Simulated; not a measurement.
# Lu4S8Mg2, PBE: a self-consistent calculation at fixed positions

Program: an electronic-structure code (development build), plane waves with its own PAW datasets. The cell is strained, with displaced atoms. It was generated, and needn't be a real material.

## Input

Lengths are in Å, energies in eV and positions fractional. Keys for the starting density, mixing and convergence are left out.

```yaml
crystal:
  lattice:
    - [-0.142039, 5.547719, 5.607731]
    - [5.458154, -0.098946, 5.564638]
    - [5.454035, 5.500506, -0.094826]
  atoms:
    - { symbol: Lu, position: [0.621798, 0.606397, 0.633068] }
    - { symbol: Lu, position: [0.141266, 0.598114, 0.646588] }
    - { symbol: Lu, position: [0.616163, 0.631986, 0.11912] }
    - { symbol: Lu, position: [0.633462, 0.109289, 0.628893] }
    - { symbol: S, position: [0.355872, 0.397057, 0.372968] }
    - { symbol: S, position: [0.351233, 0.879684, 0.878946] }
    - { symbol: S, position: [0.377751, 0.380698, 0.857575] }
    - { symbol: S, position: [0.856906, 0.390424, 0.897747] }
    - { symbol: S, position: [0.877572, 0.360613, 0.39153] }
    - { symbol: S, position: [0.882301, 0.864424, 0.882969] }
    - { symbol: S, position: [0.343668, 0.890761, 0.375155] }
    - { symbol: S, position: [0.877827, 0.870647, 0.368382] }
    - { symbol: Mg, position: [0.994052, 0.979804, 0.009058] }
    - { symbol: Mg, position: [0.236854, 0.255885, 0.262724] }
kpoints:
  mp_grid: { grid: [3, 3, 3], shift: [0.0, 0.5, 0.5] }
magnetization:
  spin_polarized: false
scf:
  occupations: { method: fermi_dirac }
  lower_state_search: "off"
hamiltonian:
  pseudopotentials: { kind: paw }
  xc: pbe
basis:
  ecutwfc: 420
```

## Result

- Free energy: -70017.8989 eV per cell, -5001.2785 eV per atom (its zero depends on the PAW datasets)
- Energy extrapolated to zero smearing: -70017.8989 eV per cell
- Valence electrons: 168
- k-points at the start of the run: 14
- Spin: not polarised

Electrons near each atom are the smooth valence density's integral over a sphere (radii in Å: Lu 1.40, S 1.32, Mg 1.40). The spheres may overlap, only waves up to 11 Å⁻¹ are summed, and the values aren't ionic charges.

| Atom | Electrons |
|---|---|
| Lu 1 | 22.71 |
| Lu 2 | 22.82 |
| Lu 3 | 22.74 |
| Lu 4 | 22.68 |
| S 5 | 5.41 |
| S 6 | 5.36 |
| S 7 | 5.47 |
| S 8 | 5.40 |
| S 9 | 5.39 |
| S 10 | 5.44 |
| S 11 | 5.35 |
| S 12 | 5.36 |
| Mg 13 | 9.27 |
| Mg 14 | 9.14 |

Long-wave Fourier components of the smooth valence density, as its integral over the cell times exp(-iG·r), in electrons:

| h k l | d, Å | Re | Im |
|---|---|---|---|
| 1 0 0 | 6.530 | -22.5 | 19.9 |
| 0 1 0 | 6.463 | -25.6 | 22.1 |
| 0 0 1 | 6.455 | -19.4 | 25.8 |
| 1 1 1 | 6.311 | -24.1 | -20.7 |
| 1 1 0 | 5.632 | 2.42 | 1.19 |
| 1 0 1 | 5.572 | 0.38 | -0.82 |
| 0 1 1 | 5.524 | 0.66 | 1.70 |
| 1 0 -1 | 3.994 | 15.2 | 3.77 |
| 0 1 -1 | 3.981 | 14.4 | 11.7 |
| 1 -1 0 | 3.976 | 16.4 | 6.70 |
| 2 1 1 | 3.942 | 15.6 | 4.63 |
| 1 2 1 | 3.896 | 15.8 | -0.78 |
| 1 1 2 | 3.872 | 14.9 | -8.53 |
| 1 1 -1 | 3.411 | 34.9 | -31.0 |

This state isn't known to be the ground state.
